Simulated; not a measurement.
# Ba3Fe4O9, r2SCAN +U: a self-consistent calculation at fixed positions

Program: an electronic-structure code (development build), plane waves with its own PAW datasets. The cell is a slab in vacuum. It was generated, and needn't be a real material.

## Input

Lengths are in Å, energies in eV and positions fractional. Keys for the starting density, mixing and convergence are left out.

```yaml
crystal:
  lattice:
    - [5.687552, 0.0, 0.0]
    - [-2.950503, 7.916003, 0.0]
    - [0.0, 0.0, 21.12584919]
  atoms:
    - { symbol: Ba, position: [0.094176, 0.969116, 0.42949731] }
    - { symbol: Ba, position: [0.331451, 0.442204, 0.4659224] }
    - { symbol: Ba, position: [0.958276, 0.638574, 0.5571269] }
    - { symbol: Fe, position: [0.733899, 0.232881, 0.53172831] }
    - { symbol: Fe, position: [0.918814, 0.598299, 0.40235069] }
    - { symbol: Fe, position: [0.197845, 0.101227, 0.59764931] }
    - { symbol: Fe, position: [0.562284, 0.847609, 0.49579598] }
    - { symbol: O, position: [0.181141, 0.700303, 0.46229206] }
    - { symbol: O, position: [0.480863, 0.65934, 0.55502459] }
    - { symbol: O, position: [0.707242, 0.730066, 0.43042948] }
    - { symbol: O, position: [0.741283, 0.370294, 0.44720361] }
    - { symbol: O, position: [0.590142, 0.316741, 0.58773361] }
    - { symbol: O, position: [0.082769, 0.33489, 0.55754233] }
    - { symbol: O, position: [0.560579, 0.070988, 0.43843349] }
    - { symbol: O, position: [0.433679, 0.994974, 0.56351956] }
    - { symbol: O, position: [0.90165, 0.995661, 0.52813094] }
kpoints:
  mp_grid: { grid: [4, 3, 1], shift: [0.0, 0.5, 0.0] }
magnetization:
  spin_polarized: false
scf:
  occupations: { method: cold, width: 0.1331 }
  lower_state_search: "off"
hamiltonian:
  pseudopotentials: { kind: paw }
  xc: r2scan
  hubbard:
    projectors: all-electron-ortho-atomic
    sites: [{ species: Fe, l: d, u: 4.17, j: 0.54 }]
efield:
  axis: 3
  dipole_correction: true
  amplitude: 0.151
basis:
  ecutwfc: 500
```

## Result

- Free energy: -40935.1403 eV per cell, -2558.4463 eV per atom (its zero depends on the PAW datasets)
- Energy extrapolated to zero smearing: -40935.1403 eV per cell
- Valence electrons: 148
- k-points at the start of the run: 7
- Spin: not polarised

Electrons near each atom are the smooth valence density's integral over a sphere (radii in Å: Ba 1.40, Fe 1.40, O 0.95). The spheres may overlap, only waves up to 11 Å⁻¹ are summed, and the values aren't ionic charges.

| Atom | Electrons |
|---|---|
| Ba 1 | 7.52 |
| Ba 2 | 7.47 |
| Ba 3 | 7.41 |
| Fe 4 | 15.97 |
| Fe 5 | 15.59 |
| Fe 6 | 14.99 |
| Fe 7 | 15.64 |
| O 8 | 5.74 |
| O 9 | 5.54 |
| O 10 | 5.67 |
| O 11 | 5.55 |
| O 12 | 5.59 |
| O 13 | 5.58 |
| O 14 | 5.45 |
| O 15 | 5.54 |
| O 16 | 5.61 |

Eigenvalues of the Hubbard occupation matrices (for one spin):

- Fe 4 3d: 0.27 0.40 0.47 0.99 0.99
- Fe 5 3d: 0.15 0.17 0.97 0.99 0.99
- Fe 6 3d: 0.09 0.15 0.98 0.99 1.00
- Fe 7 3d: 0.24 0.36 0.54 0.99 0.99

Long-wave Fourier components of the smooth valence density, as its integral over the cell times exp(-iG·r), in electrons:

| h k l | d, Å | Re | Im |
|---|---|---|---|
| 0 0 1 | 21.126 | -135 | 2.43 |
| 0 0 2 | 10.563 | 100 | -4.59 |
| 0 1 0 | 7.916 | 7.02 | 1.71 |
| 0 1 1 | 7.413 | 8.52 | 8.23 |
| 0 1 -1 | 7.413 | -22.4 | -12.2 |
| 0 0 3 | 7.042 | -54.9 | 6.16 |
| 0 1 2 | 6.335 | -19.1 | -13.7 |
| 0 1 -2 | 6.335 | 32.4 | 19.3 |
| 1 -1 0 | 5.375 | -13.1 | -11.4 |
| 1 0 0 | 5.329 | 0.15 | 13.7 |
| 0 0 4 | 5.282 | 12.2 | -6.94 |
| 0 1 3 | 5.261 | 21.7 | 12.7 |
| 0 1 -3 | 5.261 | -34.4 | -20.5 |
| 1 -1 1 | 5.209 | 10.3 | 11.2 |

This state isn't known to be the ground state.
